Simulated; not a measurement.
# Ta4, PBE0: a self-consistent calculation at fixed positions

Program: an electronic-structure code (development build), plane waves with its own PAW datasets. The cell is strained, with displaced atoms. It was generated, and needn't be a real material.

## Input

Lengths are in Å, energies in eV and positions fractional. Keys for the starting density, mixing and convergence are left out.

```yaml
crystal:
  lattice:
    - [-4.244295, -0.029183, 0.019632]
    - [-0.019632, 0.00136, 4.324062]
    - [2.141515, 4.190447, 2.153576]
  atoms:
    - { symbol: Ta, position: [0.004171, 0.033596, 0.944071] }
    - { symbol: Ta, position: [0.493323, 0.485043, 0.994847] }
    - { symbol: Ta, position: [0.760035, 0.723014, 0.497519] }
    - { symbol: Ta, position: [0.244057, 0.201694, 0.511923] }
kpoints:
  mp_grid: { grid: [3, 3, 3], shift: [0, 0, 0] }
magnetization:
  spin_polarized: false
scf:
  occupations: { method: fermi_dirac }
hamiltonian:
  pseudopotentials: { kind: paw }
  xc: pbe0
basis:
  ecutwfc: 420
```

## Result

The hybrid ran on the mesh above. Its free energy and density were then corrected to a 5×5×4 mesh, by adding the change that a PBE run showed between the two meshes.

- Free energy: -39719.9163 eV per cell, -9929.9791 eV per atom (its zero depends on the PAW datasets)
- Valence electrons: 52
- k-points at the start of the run: 14
- Spin: not polarised

Electrons near each atom are the smooth valence density's integral over a sphere (radii in Å: Ta 1.40). The spheres may overlap, only waves up to 11 Å⁻¹ are summed, and the values aren't ionic charges.

| Atom | Electrons |
|---|---|
| Ta 1 | 11.26 |
| Ta 2 | 11.17 |
| Ta 3 | 11.19 |
| Ta 4 | 11.22 |

Long-wave Fourier components of the smooth valence density, as its integral over the cell times exp(-iG·r), in electrons:

| h k l | d, Å | Re | Im |
|---|---|---|---|
| 0 0 1 | 4.175 | -0.54 | 3.94 |
| 0 1 1 | 3.841 | -0.37 | 0.04 |
| 0 1 0 | 3.838 | 0.97 | -2.33 |
| 1 0 -1 | 3.805 | -2.19 | -3.23 |
| 1 0 0 | 3.762 | 0.87 | -0.59 |
| 1 1 0 | 3.043 | 0.19 | -3.65 |
| 1 -1 -1 | 3.015 | 0.22 | 1.24 |
| 1 1 -1 | 2.470 | 18.4 | 0.22 |
| 1 -1 -2 | 2.456 | 18.7 | -4.84 |
| 1 1 1 | 2.448 | 19.2 | 3.24 |
| 1 -1 0 | 2.432 | 18.9 | -1.74 |
| 1 0 -2 | 2.342 | 0.11 | -2.86 |
| 0 1 2 | 2.341 | -0.69 | 1.38 |
| 0 1 -1 | 2.340 | -1.67 | -2.97 |

This state isn't known to be the ground state.
